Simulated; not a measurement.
# Bi3In2Rb2, HSE06: a self-consistent calculation at fixed positions

Program: an electronic-structure code (development build), plane waves with its own PAW datasets. The cell is a known structure type with other elements put in, then strained and with its atoms displaced. It was generated, and needn't be a real material.

## Input

Lengths are in Å, energies in eV and positions fractional. Keys for the starting density, mixing and convergence are left out.

```yaml
crystal:
  lattice:
    - [3.614669, 5.84366, 0.284027]
    - [-3.406856, 5.723679, 0.153154]
    - [0.038972, -3.647013, 5.615279]
  atoms:
    - { symbol: Bi, position: [0.004297, 0.997388, 0.509604] }
    - { symbol: Bi, position: [0.500929, 0.990398, 0.492515] }
    - { symbol: Bi, position: [0.000453, 0.501292, 0.498809] }
    - { symbol: In, position: [0.231274, 0.231711, 0.700746] }
    - { symbol: In, position: [0.766548, 0.770449, 0.297181] }
    - { symbol: Rb, position: [0.00037, 0.985364, 0.996791] }
    - { symbol: Rb, position: [0.500177, 0.497417, 0.495463] }
kpoints:
  mp_grid: { grid: [2, 2, 2], shift: [0, 0, 0] }
magnetization:
  spin_polarized: false
scf:
  occupations: { method: fermi_dirac }
hamiltonian:
  pseudopotentials: { kind: paw }
  xc: hse06
basis:
  ecutwfc: 420
```

## Result

The hybrid ran on the mesh above. Its free energy and density were then corrected to a 3×3×3 mesh, by adding the change that a PBE run showed between the two meshes.

- Free energy: -54929.8371 eV per cell, -7847.1196 eV per atom (its zero depends on the PAW datasets)
- Valence electrons: 89
- k-points at the start of the run: 8
- Spin: not polarised

Electrons near each atom are the smooth valence density's integral over a sphere (radii in Å: Bi 1.40, In 1.40, Rb 1.40). The spheres may overlap, only waves up to 11 Å⁻¹ are summed, and the values aren't ionic charges.

| Atom | Electrons |
|---|---|
| Bi 1 | 13.50 |
| Bi 2 | 13.51 |
| Bi 3 | 13.48 |
| In 4 | 12.39 |
| In 5 | 12.47 |
| Rb 6 | 7.52 |
| Rb 7 | 7.53 |

Long-wave Fourier components of the smooth valence density, as its integral over the cell times exp(-iG·r), in electrons:

| h k l | d, Å | Re | Im |
|---|---|---|---|
| 1 0 0 | 5.866 | 14.9 | -0.30 |
| 0 0 1 | 5.746 | -43.7 | -0.03 |
| 0 1 0 | 5.602 | 14.8 | 1.54 |
| 1 1 -1 | 5.355 | 13.5 | -0.18 |
| 1 1 0 | 4.965 | -18.9 | 0.05 |
| 0 1 -1 | 4.856 | -18.9 | -0.57 |
| 1 0 -1 | 4.816 | -18.8 | -1.20 |
| 1 0 1 | 3.638 | 16.8 | 1.62 |
| 1 -1 0 | 3.507 | 17.7 | -0.16 |
| 0 1 1 | 3.494 | 16.3 | 0.17 |
| 2 1 -1 | 3.421 | 17.3 | -0.15 |
| 1 1 -2 | 3.338 | 15.9 | 1.38 |
| 1 2 -1 | 3.327 | 16.7 | 0.80 |
| 1 1 1 | 3.060 | 15.7 | 1.69 |

This state isn't known to be the ground state.
